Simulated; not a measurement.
# TbO6Sr2Nb, a composed functional: a self-consistent calculation at fixed positions

Program: an electronic-structure code (development build), plane waves with its own PAW datasets. The cell is a known structure type with other elements put in, then strained and with its atoms displaced. It was generated, and needn't be a real material.

## Input

Lengths are in Å, energies in eV and positions fractional. Keys for the starting density, mixing and convergence are left out.

```yaml
crystal:
  lattice:
    - [-0.012304, 4.213277, 4.066848]
    - [4.123196, 0.106606, 3.947938]
    - [4.303052, 4.274223, -0.07325]
  atoms:
    - { symbol: Tb, position: [0.008987, 0.982597, 0.002255] }
    - { symbol: O, position: [0.74538, 0.266717, 0.270244] }
    - { symbol: O, position: [0.271054, 0.757609, 0.252329] }
    - { symbol: O, position: [0.260474, 0.734783, 0.722545] }
    - { symbol: O, position: [0.737807, 0.268783, 0.732672] }
    - { symbol: O, position: [0.254805, 0.259549, 0.733891] }
    - { symbol: O, position: [0.734538, 0.751496, 0.250124] }
    - { symbol: Sr, position: [0.250796, 0.251289, 0.239223] }
    - { symbol: Sr, position: [0.763008, 0.744419, 0.742248] }
    - { symbol: Nb, position: [0.478521, 0.507905, 0.50296] }
kpoints:
  mp_grid: { grid: [4, 4, 4], shift: [0.0, 0.0, 0.0] }
magnetization:
  spin_polarized: false
scf:
  occupations: { method: gaussian, width: 0.2538 }
  lower_state_search: "off"
hamiltonian:
  pseudopotentials: { kind: paw }
  xc: { exchange: slater, correlation: lyp }
basis:
  ecutwfc: 420
```

## Result

- Free energy: -24145.6951 eV per cell, -2414.5695 eV per atom (its zero depends on the PAW datasets)
- Energy extrapolated to zero smearing: -24145.2352 eV per cell
- Valence electrons: 88
- k-points at the start of the run: 36
- Spin: not polarised

Electrons near each atom are the smooth valence density's integral over a sphere (radii in Å: Tb 1.40, O 0.95, Sr 1.40, Nb 1.40). The spheres may overlap, only waves up to 11 Å⁻¹ are summed, and the values aren't ionic charges.

| Atom | Electrons |
|---|---|
| Tb 1 | 17.37 |
| O 2 | 5.63 |
| O 3 | 5.71 |
| O 4 | 5.71 |
| O 5 | 5.62 |
| O 6 | 5.72 |
| O 7 | 5.69 |
| Sr 8 | 7.96 |
| Sr 9 | 7.95 |
| Nb 10 | 12.39 |

Long-wave Fourier components of the smooth valence density, as its integral over the cell times exp(-iG·r), in electrons:

| h k l | d, Å | Re | Im |
|---|---|---|---|
| 0 0 1 | 4.909 | 2.86 | -0.15 |
| 1 0 0 | 4.820 | 3.86 | -2.02 |
| 1 1 1 | 4.794 | 1.18 | 0.04 |
| 0 1 0 | 4.636 | 3.49 | 2.07 |
| 0 1 1 | 4.213 | 21.3 | -0.56 |
| 1 0 1 | 4.188 | 20.9 | 0.56 |
| 1 1 0 | 4.041 | 20.6 | 0.46 |
| 1 1 2 | 3.032 | 19.3 | 2.28 |
| 1 0 -1 | 2.987 | 18.4 | -0.56 |
| 2 1 1 | 2.926 | 18.0 | 0.87 |
| 1 -1 0 | 2.912 | 17.7 | -0.97 |
| 0 1 -1 | 2.890 | 17.7 | 2.46 |
| 1 2 1 | 2.850 | 17.5 | 0.77 |
| 0 1 2 | 2.589 | 6.53 | 1.40 |

This state isn't known to be the ground state.
